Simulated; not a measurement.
# Ca2Ti2O6, r2SCAN +U: a self-consistent calculation at fixed positions

Program: an electronic-structure code (development build), plane waves with its own PAW datasets. The cell matches entry 1567490 of the Crystallography Open Database, at 0.971 times its volume per atom.

## Input

Lengths are in Å, energies in eV and positions fractional. Keys for the starting density, mixing and convergence are left out.

```yaml
crystal:
  lattice:
    - [3.85886719, 3.85886719, 0.0]
    - [3.85886719, -3.85886719, 0.0]
    - [0.0, 0.0, 3.85886719]
  atoms:
    - { symbol: Ca, position: [0.0, 0.0, 0.0] }
    - { symbol: Ca, position: [0.5, 0.5, 0.0] }
    - { symbol: Ti, position: [0.0, 0.5, 0.5] }
    - { symbol: Ti, position: [0.5, 0.0, 0.5] }
    - { symbol: O, position: [0.25, 0.75, 0.5] }
    - { symbol: O, position: [0.75, 0.25, 0.5] }
    - { symbol: O, position: [0.25, 0.25, 0.5] }
    - { symbol: O, position: [0.75, 0.75, 0.5] }
    - { symbol: O, position: [0.0, 0.5, 0.0] }
    - { symbol: O, position: [0.5, 0.0, 0.0] }
kpoints:
  mp_grid: { grid: [4, 4, 5], shift: [0.5, 0.5, 0.5] }
magnetization:
  spin_polarized: false
scf:
  occupations: { method: fermi_dirac }
hamiltonian:
  pseudopotentials: { kind: paw }
  xc: r2scan
  hubbard:
    projectors: all-electron-ortho-atomic
    sites: [{ species: Ti, l: d, u_eff: 5.99 }]
basis:
  ecutwfc: 500
```

## Result

- Free energy: -12071.8201 eV per cell, -1207.1820 eV per atom (its zero depends on the PAW datasets)
- Energy extrapolated to zero smearing: -12071.8201 eV per cell
- Valence electrons: 80
- k-points at the start of the run: 9
- Spin: not polarised

Electrons near each atom are the smooth valence density's integral over a sphere (radii in Å: Ca 1.40, Ti 1.40, O 0.95). The spheres may overlap, only waves up to 11 Å⁻¹ are summed, and the values aren't ionic charges.

| Atom | Electrons |
|---|---|
| Ca 1 | 8.34 |
| Ca 2 | 8.34 |
| Ti 3 | 12.09 |
| Ti 4 | 12.09 |
| O 5 | 5.82 |
| O 6 | 5.82 |
| O 7 | 5.82 |
| O 8 | 5.82 |
| O 9 | 5.82 |
| O 10 | 5.82 |

Eigenvalues of the Hubbard occupation matrices (for one spin):

- Ti 3 3d: 0.15 0.15 0.15 0.29 0.29
- Ti 4 3d: 0.15 0.15 0.15 0.29 0.29

Long-wave Fourier components of the smooth valence density, as its integral over the cell times exp(-iG·r), in electrons:

| h k l | d, Å | Re | Im |
|---|---|---|---|
| 0 0 1 | 3.859 | -13.6 | 0.00 |
| 1 1 0 | 3.859 | -13.6 | 0.00 |
| 1 -1 0 | 3.859 | -13.6 | 0.00 |
| 0 2 0 | 2.729 | 14.7 | 0.00 |
| 1 1 1 | 2.729 | 14.7 | 0.00 |
| 1 1 -1 | 2.729 | 14.7 | 0.00 |
| 1 -1 1 | 2.729 | 14.7 | 0.00 |
| 1 -1 -1 | 2.729 | 14.7 | 0.00 |
| 2 0 0 | 2.729 | 14.7 | 0.00 |
| 0 2 1 | 2.228 | 18.8 | 0.00 |
| 0 2 -1 | 2.228 | 18.8 | 0.00 |
| 2 0 1 | 2.228 | 18.8 | 0.00 |
| 2 0 -1 | 2.228 | 18.8 | 0.00 |
| 0 0 2 | 1.929 | 33.3 | 0.00 |

This state isn't known to be the ground state.
